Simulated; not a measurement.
# Bi2Yb2, PBE: a self-consistent calculation at fixed positions

Program: an electronic-structure code (development build), plane waves with its own PAW datasets. The cell is a known structure type with other elements put in, at an estimated volume. It was generated, and needn't be a real material.

## Input

Lengths are in Å, energies in eV and positions fractional. Keys for the starting density, mixing and convergence are left out.

```yaml
crystal:
  lattice:
    - [0.0, 4.59478445, 0.0]
    - [4.59478445, 0.0, 0.0]
    - [2.29739222, 2.29739222, -5.27712898]
  atoms:
    - { symbol: Bi, position: [0.5, 0.5, 0.0] }
    - { symbol: Bi, position: [0.25, 0.75, 0.5] }
    - { symbol: Yb, position: [0.0, 0.0, 0.0] }
    - { symbol: Yb, position: [0.75, 0.25, 0.5] }
kpoints:
  mp_grid: { grid: [4, 4, 4], shift: [0.0, 0.0, 0.5] }
magnetization:
  spin_polarized: true
scf:
  occupations: { method: fermi_dirac }
hamiltonian:
  pseudopotentials: { kind: paw }
  xc: pbe
basis:
  ecutwfc: 420
```

## Result

- Free energy: -52385.7600 eV per cell, -13096.4400 eV per atom (its zero depends on the PAW datasets)
- Energy extrapolated to zero smearing: -52385.6791 eV per cell
- Valence electrons: 78
- k-points at the start of the run: 11
- Spin: collinear, with every site's spin moment under 0.01 μB

Electrons near each atom are the smooth valence density's integral over a sphere (radii in Å: Bi 1.40, Yb 1.40). The spheres may overlap, only waves up to 11 Å⁻¹ are summed, and the values aren't ionic charges.

| Atom | Electrons |
|---|---|
| Bi 1 | 12.95 |
| Bi 2 | 12.95 |
| Yb 3 | 22.05 |
| Yb 4 | 22.05 |

Long-wave Fourier components of the smooth valence density, as its integral over the cell times exp(-iG·r), in electrons:

| h k l | d, Å | Re | Im |
|---|---|---|---|
| 0 1 0 | 4.213 | 8.71 | -8.71 |
| 1 0 0 | 4.213 | 8.71 | 8.71 |
| 0 1 1 | 4.213 | 8.71 | 8.71 |
| 1 0 1 | 4.213 | 8.71 | -8.71 |
| 0 1 2 | 2.793 | 8.39 | -8.39 |
| 0 1 -1 | 2.793 | 8.39 | 8.39 |
| 1 0 2 | 2.793 | 8.39 | 8.39 |
| 1 0 -1 | 2.793 | 8.39 | -8.39 |
| 1 1 0 | 2.767 | 45.6 | 0.00 |
| 1 -1 1 | 2.767 | 45.6 | 0.00 |
| 1 -1 -1 | 2.767 | 45.6 | 0.00 |
| 1 1 2 | 2.767 | 45.6 | 0.00 |
| 0 0 2 | 2.639 | 44.0 | 0.00 |
| 0 2 1 | 2.297 | 38.2 | 0.00 |

This state isn't known to be the ground state.
